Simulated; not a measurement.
# Bi2Sm2, PBE +U: a self-consistent calculation at fixed positions

Program: an electronic-structure code (development build), plane waves with its own PAW datasets. The cell is a known structure type with other elements put in, at an estimated volume. It was generated, and needn't be a real material.

## Input

Lengths are in Å, energies in eV and positions fractional. Keys for the starting density, mixing and convergence are left out.

```yaml
crystal:
  lattice:
    - [3.22426173, 3.22426173, 6.44852347]
    - [6.44852347, 3.22426173, 3.22426173]
    - [3.22426173, 6.44852347, 3.22426173]
  atoms:
    - { symbol: Bi, position: [0.0, 0.0, 0.0] }
    - { symbol: Bi, position: [0.5, 0.5, 0.5] }
    - { symbol: Sm, position: [0.25, 0.25, 0.25], spin: 5.0 }
    - { symbol: Sm, position: [0.75, 0.75, 0.75], spin: -5.0 }
kpoints:
  mp_grid: { grid: [5, 5, 5], shift: [0.0, 0.0, 0.0] }
magnetization:
  spin_polarized: true
scf:
  occupations: { method: fermi_dirac, width: 0.0414 }
hamiltonian:
  pseudopotentials: { kind: paw }
  xc: pbe
  hubbard: { projectors: atomic, sites: [{ species: Sm, l: f, u_eff: 3.92 }] }
basis:
  ecutwfc: 420
```

## Result

- Free energy: -41283.9966 eV per cell, -10320.9992 eV per atom (its zero depends on the PAW datasets)
- Energy extrapolated to zero smearing: -41283.9868 eV per cell
- Valence electrons: 62
- k-points at the start of the run: 63 (the crystal's symmetry wasn't imposed)
- Spin: collinear
- Total spin moment of the cell: about 0.0 μB

Electrons near each atom are the smooth valence density's integral over a sphere (radii in Å: Bi 1.40, Sm 1.40). The spheres may overlap, only waves up to 11 Å⁻¹ are summed, and the values aren't ionic charges. The spin moments are the program's own, from other spheres that don't overlap.

| Atom | Electrons | Spin moment, μB |
|---|---|---|
| Bi 1 | 13.01 | 0.00 |
| Bi 2 | 13.01 | 0.00 |
| Sm 3 | 13.79 | 5.78 |
| Sm 4 | 13.79 | -5.78 |

Long-wave Fourier components of the smooth valence density, as its integral over the cell times exp(-iG·r), in electrons:

| h k l | d, Å | Re | Im |
|---|---|---|---|
| 0 1 1 | 3.723 | -1.48 | 0.00 |
| 1 0 1 | 3.723 | -1.48 | 0.00 |
| 1 1 0 | 3.723 | -1.48 | 0.00 |
| 2 2 2 | 3.723 | -1.49 | 0.00 |
| 1 1 2 | 3.224 | 35.7 | 0.00 |
| 2 1 1 | 3.224 | 35.7 | 0.00 |
| 1 2 1 | 3.224 | 35.7 | 0.00 |
| 0 1 -1 | 2.280 | 23.7 | 0.00 |
| 1 0 -1 | 2.280 | 23.7 | 0.00 |
| 1 -1 0 | 2.280 | 23.7 | 0.00 |
| 3 2 3 | 2.280 | 23.7 | 0.00 |
| 2 3 3 | 2.280 | 23.7 | 0.00 |
| 3 3 2 | 2.280 | 23.7 | 0.00 |
| 0 0 2 | 1.944 | -1.86 | 0.00 |

This state isn't known to be the ground state. An open f shell has many self-consistent states, and a run often ends in a higher one.
